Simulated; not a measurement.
# N2Nb2Cr2, PBE +U with spin-orbit coupling: a self-consistent calculation at fixed positions

Program: an electronic-structure code (development build), plane waves with its own PAW datasets. The cell matches entry 1528599 of the Crystallography Open Database, at 1.015 times its volume per atom.

## Input

Lengths are in Å, energies in eV and positions fractional. Keys for the starting density, mixing and convergence are left out.

```yaml
crystal:
  lattice:
    - [3.05240607, 0.0, 0.0]
    - [0.0, 3.05240607, 0.0]
    - [0.0, 0.0, 7.42849301]
  atoms:
    - { symbol: "N", position: [0.0, 0.5, 0.35] }
    - { symbol: "N", position: [0.5, 0.0, 0.65] }
    - { symbol: Nb, position: [0.0, 0.5, 0.669], spin: 1, spin_axis: [0.0, 0.0, 1.0] }
    - { symbol: Nb, position: [0.5, 0.0, 0.331], spin: -1, spin_axis: [0.0, 0.0, 1.0] }
    - { symbol: Cr, position: [0.0, 0.5, 0.088], spin: 3, spin_axis: [0.0, 0.0, 1.0] }
    - { symbol: Cr, position: [0.5, 0.0, 0.912], spin: -3, spin_axis: [0.0, 0.0, 1.0] }
kpoints:
  mp_grid: { grid: [6, 6, 3], shift: [0.0, 0.0, 0.0] }
magnetization:
  noncollinear: true
  spin_orbit: true
scf:
  occupations: { method: fermi_dirac }
hamiltonian:
  pseudopotentials: { kind: paw_fr }
  xc: pbe
  hubbard:
    projectors: all-electron-ortho-atomic
    sites: [{ species: Cr, l: d, u_eff: 1.68 }]
basis:
  ecutwfc: 420
```

## Result

- Free energy: -16631.0660 eV per cell, -2771.8443 eV per atom (its zero depends on the PAW datasets)
- Energy extrapolated to zero smearing: -16631.0206 eV per cell
- Valence electrons: 64
- k-points at the start of the run: 21
- Spin: spinor wavefunctions
- Total spin moment of the cell: about (0.0, 0.0, 0.0) μB

Electrons near each atom are the smooth valence density's integral over a sphere (radii in Å: N 1.02, Nb 1.40, Cr 1.40). The spheres may overlap, only waves up to 11 Å⁻¹ are summed, and the values aren't ionic charges. The spin moments are the program's own, under a smooth weight round each atom that overlaps its neighbours', so an atom can show some of a neighbour's spin and they needn't add up to the total.

| Atom | Electrons | Spin moment (x, y, z), μB |
|---|---|---|
| N 1 | 5.12 | 0.00, 0.00, 0.07 |
| N 2 | 5.12 | 0.00, 0.00, -0.07 |
| Nb 3 | 11.69 | 0.00, 0.00, 0.24 |
| Nb 4 | 11.69 | 0.00, 0.00, -0.24 |
| Cr 5 | 13.87 | 0.00, 0.00, 1.79 |
| Cr 6 | 13.87 | 0.00, 0.00, -1.79 |

Eigenvalues of the Hubbard occupation matrices (spin and orbital together):

- Cr 5 3d: 0.23 0.29 0.30 0.32 0.32 0.51 0.60 0.83 0.84 0.86
- Cr 6 3d: 0.23 0.29 0.30 0.32 0.32 0.51 0.60 0.83 0.84 0.86

Long-wave Fourier components of the smooth valence density, as its integral over the cell times exp(-iG·r), in electrons:

| h k l | d, Å | Re | Im |
|---|---|---|---|
| 0 0 1 | 7.428 | 5.47 | 0.00 |
| 0 0 2 | 3.714 | -1.59 | 0.00 |
| 0 1 1 | 2.823 | 0.00 | 3.60 |
| 0 1 -1 | 2.823 | 0.00 | -3.60 |
| 1 0 1 | 2.823 | 0.00 | -3.60 |
| 1 0 -1 | 2.823 | 0.00 | 3.60 |
| 0 0 3 | 2.476 | 14.5 | 0.00 |
| 0 1 2 | 2.358 | 0.00 | 17.1 |
| 0 1 -2 | 2.358 | 0.00 | -17.1 |
| 1 0 2 | 2.358 | 0.00 | -17.1 |
| 1 0 -2 | 2.358 | 0.00 | 17.1 |
| 1 1 0 | 2.158 | -27.5 | 0.00 |
| 1 -1 0 | 2.158 | -27.5 | 0.00 |
| 1 1 1 | 2.073 | -5.13 | 0.00 |

This state isn't known to be the ground state.
